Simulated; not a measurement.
# Sc6Sn6Co4, a composed functional +U: a self-consistent calculation at fixed positions

Program: an electronic-structure code (development build), plane waves with its own PAW datasets. The cell is a known structure type with other elements put in, then strained and with its atoms displaced. It was generated, and needn't be a real material.

## Input

Lengths are in Å, energies in eV and positions fractional. Keys for the starting density, mixing and convergence are left out.

```yaml
crystal:
  lattice:
    - [4.277172, 0.010993, 0.008088]
    - [2.125202, -5.214323, -0.053928]
    - [-0.026265, -0.154626, -13.924519]
  atoms:
    - { symbol: Sc, position: [0.142326, 0.765286, 0.742956] }
    - { symbol: Sc, position: [0.865216, 0.232873, 0.253792] }
    - { symbol: Sn, position: [0.926122, 0.277244, 0.740033] }
    - { symbol: Sn, position: [0.178334, 0.655349, 0.255538] }
    - { symbol: Sn, position: [0.081314, 0.739001, 0.992053] }
    - { symbol: Sn, position: [0.850837, 0.287018, 0.463413] }
    - { symbol: Sn, position: [0.95104, 0.232464, 0.043711] }
    - { symbol: Sn, position: [0.091346, 0.780768, 0.530285] }
    - { symbol: Sc, position: [0.431388, 0.141896, 0.893755] }
    - { symbol: Sc, position: [0.581446, 0.856387, 0.399975] }
    - { symbol: Sc, position: [0.521386, 0.823546, 0.102525] }
    - { symbol: Sc, position: [0.495268, 0.136899, 0.611639] }
    - { symbol: Co, position: [0.654058, 0.655269, 0.887221] }
    - { symbol: Co, position: [0.324512, 0.389161, 0.410523] }
    - { symbol: Co, position: [0.347396, 0.385343, 0.087696] }
    - { symbol: Co, position: [0.774618, 0.552313, 0.582917] }
kpoints:
  mp_grid: { grid: [5, 4, 2], shift: [0.0, 0.0, 0.0] }
magnetization:
  spin_polarized: false
scf:
  occupations: { method: fermi_dirac }
  lower_state_search: "off"
hamiltonian:
  pseudopotentials: { kind: paw }
  xc:
    exchange: { pbe: { weight: 1.0, kappa: 0.806, mu: 0.2052 } }
    correlation: pbe
  hubbard:
    projectors: all-electron-ortho-atomic
    sites: [{ species: Co, l: d, u: 4.57, j: 0.48 }]
basis:
  ecutwfc: 420
```

## Result

- Free energy: -69337.4230 eV per cell, -4333.5889 eV per atom (its zero depends on the PAW datasets)
- Energy extrapolated to zero smearing: -69337.2410 eV per cell
- Valence electrons: 218
- k-points at the start of the run: 22
- Spin: not polarised

Electrons near each atom are the smooth valence density's integral over a sphere (radii in Å: Sc 1.40, Sn 1.40, Co 1.39). The spheres may overlap, only waves up to 11 Å⁻¹ are summed, and the values aren't ionic charges.

| Atom | Electrons |
|---|---|
| Sc 1 | 9.43 |
| Sc 2 | 9.42 |
| Sn 3 | 12.52 |
| Sn 4 | 12.43 |
| Sn 5 | 12.69 |
| Sn 6 | 12.90 |
| Sn 7 | 12.70 |
| Sn 8 | 12.65 |
| Sc 9 | 9.50 |
| Sc 10 | 9.55 |
| Sc 11 | 9.69 |
| Sc 12 | 9.56 |
| Co 13 | 16.62 |
| Co 14 | 17.12 |
| Co 15 | 17.20 |
| Co 16 | 17.15 |

Eigenvalues of the Hubbard occupation matrices (for one spin):

- Co 13 3d: 0.69 0.80 0.82 0.88 0.90
- Co 14 3d: 0.75 0.81 0.83 0.85 0.89
- Co 15 3d: 0.75 0.81 0.85 0.85 0.88
- Co 16 3d: 0.76 0.81 0.84 0.85 0.88

Long-wave Fourier components of the smooth valence density, as its integral over the cell times exp(-iG·r), in electrons:

| h k l | d, Å | Re | Im |
|---|---|---|---|
| 0 0 1 | 13.922 | -3.55 | -1.21 |
| 0 0 2 | 6.961 | 35.9 | -3.53 |
| 0 1 0 | 5.219 | -32.2 | -2.69 |
| 0 1 1 | 4.923 | -3.09 | 11.9 |
| 0 1 -1 | 4.851 | 15.0 | -0.02 |
| 0 0 3 | 4.641 | -1.63 | -10.4 |
| 0 1 2 | 4.221 | -13.5 | 2.78 |
| 0 1 -2 | 4.132 | -1.55 | -1.14 |
| 1 0 0 | 3.965 | 6.05 | -1.26 |
| 1 1 0 | 3.951 | 2.11 | 0.28 |
| 1 0 -1 | 3.825 | 13.3 | -16.5 |
| 1 1 1 | 3.806 | 20.3 | -10.3 |
| 1 0 1 | 3.801 | -27.4 | -6.07 |
| 1 1 -1 | 3.796 | -23.4 | 5.56 |

This state isn't known to be the ground state.
